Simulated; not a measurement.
# Ag2YIn, PBE: a self-consistent calculation at fixed positions

Program: an electronic-structure code (development build), plane waves with its own PAW datasets. The cell is strained, with displaced atoms. It was generated, and needn't be a real material.

## Input

Lengths are in Å, energies in eV and positions fractional. Keys for the starting density, mixing and convergence are left out.

```yaml
crystal:
  lattice:
    - [0.088543, 3.417529, 3.398005]
    - [3.488524, -0.034952, 3.5215]
    - [3.346149, 3.398649, 0.107423]
  atoms:
    - { symbol: Ag, position: [0.22941, 0.253512, 0.299126] }
    - { symbol: Ag, position: [0.740088, 0.731588, 0.785631] }
    - { symbol: "Y", position: [0.515716, 0.454086, 0.484832] }
    - { symbol: In, position: [0.012832, 0.019519, 0.96449] }
kpoints:
  mp_grid: { grid: [5, 5, 5], shift: [0.5, 0.5, 0.5] }
magnetization:
  spin_polarized: false
scf:
  occupations: { method: fermi_dirac }
  lower_state_search: "off"
hamiltonian:
  pseudopotentials: { kind: paw }
  xc: pbe
basis:
  ecutwfc: 420
```

## Result

- Free energy: -24628.2326 eV per cell, -6157.0582 eV per atom (its zero depends on the PAW datasets)
- Energy extrapolated to zero smearing: -24628.2117 eV per cell
- Valence electrons: 62
- k-points at the start of the run: 63
- Spin: not polarised

Electrons near each atom are the smooth valence density's integral over a sphere (radii in Å: Ag 1.40, Y 1.40, In 1.40). The spheres may overlap, only waves up to 11 Å⁻¹ are summed, and the values aren't ionic charges.

| Atom | Electrons |
|---|---|
| Ag 1 | 18.28 |
| Ag 2 | 18.23 |
| Y 3 | 9.04 |
| In 4 | 11.63 |

Long-wave Fourier components of the smooth valence density, as the integral over the cell of the density times exp(-iG·r), in electrons:

| h k l | d, Å | Re | Im |
|---|---|---|---|
| 0 1 0 | 4.043 | 0.57 | -3.25 |
| 1 1 1 | 3.989 | 4.99 | -2.07 |
| 1 0 0 | 3.850 | 3.41 | 0.03 |
| 0 0 1 | 3.822 | 1.03 | 1.69 |
| 1 0 1 | 3.425 | -12.8 | 5.87 |
| 1 1 0 | 3.400 | -13.0 | -4.46 |
| 0 1 1 | 3.367 | -12.7 | 9.02 |
| 1 2 1 | 2.478 | 30.7 | -0.08 |
| 1 -1 0 | 2.420 | 30.4 | -0.20 |
| 0 1 -1 | 2.418 | 29.4 | 5.16 |
| 2 1 1 | 2.408 | 30.6 | -0.23 |
| 1 1 2 | 2.383 | 28.2 | -4.95 |
| 1 0 -1 | 2.315 | 27.6 | 4.65 |
| 1 2 0 | 2.095 | 3.79 | -2.71 |

This state isn't known to be the ground state.
